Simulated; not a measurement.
# BaAlGeHK2F4Zn, PBE: a self-consistent calculation at fixed positions

Program: an electronic-structure code (development build), plane waves with its own PAW datasets. The cell is a stack of two films. It was generated, and needn't be a real material.

## Input

Lengths are in Å, energies in eV and positions fractional. Keys for the starting density, mixing and convergence are left out.

```yaml
crystal:
  lattice:
    - [4.410386, -0.080911, 0.094446]
    - [2.077194, 6.764766, 0.04459]
    - [0.164127, -0.002892, 7.303819]
  atoms:
    - { symbol: Ba, position: [0.052524, 0.439859, 0.197467] }
    - { symbol: Al, position: [0.75121, 0.036711, 0.178617] }
    - { symbol: Ge, position: [0.355446, 0.841056, 0.269478] }
    - { symbol: H, position: [0.650121, 0.236844, 0.251906] }
    - { symbol: K, position: [0.334631, 0.197196, 0.567184] }
    - { symbol: K, position: [0.649832, 0.676755, 0.722291] }
    - { symbol: F, position: [0.423936, 0.027821, 0.86758] }
    - { symbol: F, position: [0.969153, 0.929883, 0.652871] }
    - { symbol: Zn, position: [0.959345, 0.993909, 0.930284] }
    - { symbol: F, position: [0.219148, 0.515548, 0.448736] }
    - { symbol: F, position: [0.878629, 0.280495, 0.825169] }
kpoints:
  mp_grid: { grid: [4, 3, 3], shift: [0.0, 0.5, 0.5] }
magnetization:
  spin_polarized: false
scf:
  occupations: { method: fermi_dirac }
  lower_state_search: "off"
hamiltonian:
  pseudopotentials: { kind: paw }
  xc: pbe
basis:
  ecutwfc: 420
```

## Result

- Free energy: -20429.8791 eV per cell, -1857.2617 eV per atom (its zero depends on the PAW datasets)
- Energy extrapolated to zero smearing: -20429.8580 eV per cell
- Valence electrons: 86
- k-points at the start of the run: 19
- Spin: not polarised

Electrons near each atom are the smooth valence density's integral over a sphere (radii in Å: Ba 1.40, Al 1.40, Ge 1.40, H 0.66, K 1.40, F 0.96, Zn 1.40). The spheres may overlap, only waves up to 11 Å⁻¹ are summed, and the values aren't ionic charges.

| Atom | Electrons |
|---|---|
| Ba 1 | 7.49 |
| Al 2 | 2.73 |
| Ge 3 | 12.72 |
| H 4 | 0.77 |
| K 5 | 7.93 |
| K 6 | 7.84 |
| F 7 | 6.68 |
| F 8 | 6.67 |
| Zn 9 | 11.49 |
| F 10 | 6.75 |
| F 11 | 6.67 |

Long-wave Fourier components of the smooth valence density, as its integral over the cell times exp(-iG·r), in electrons:

| h k l | d, Å | Re | Im |
|---|---|---|---|
| 0 0 1 | 7.299 | 0.79 | 6.65 |
| 0 1 0 | 6.802 | 17.0 | 2.24 |
| 0 1 1 | 4.977 | 19.8 | 7.67 |
| 0 1 -1 | 4.975 | 4.76 | -13.1 |
| 1 0 0 | 4.237 | 6.56 | -10.1 |
| 1 1 0 | 4.146 | 1.24 | -7.82 |
| 1 0 1 | 3.733 | -8.92 | 18.4 |
| 1 1 1 | 3.671 | 6.90 | -6.14 |
| 0 0 2 | 3.649 | -12.8 | 8.23 |
| 1 0 -1 | 3.599 | 23.7 | 5.56 |
| 1 1 -1 | 3.542 | 7.72 | -8.95 |
| 0 2 0 | 3.401 | 9.32 | 8.19 |
| 1 -1 0 | 3.220 | -1.61 | 6.25 |
| 0 1 2 | 3.216 | 2.15 | -5.27 |

This state isn't known to be the ground state.
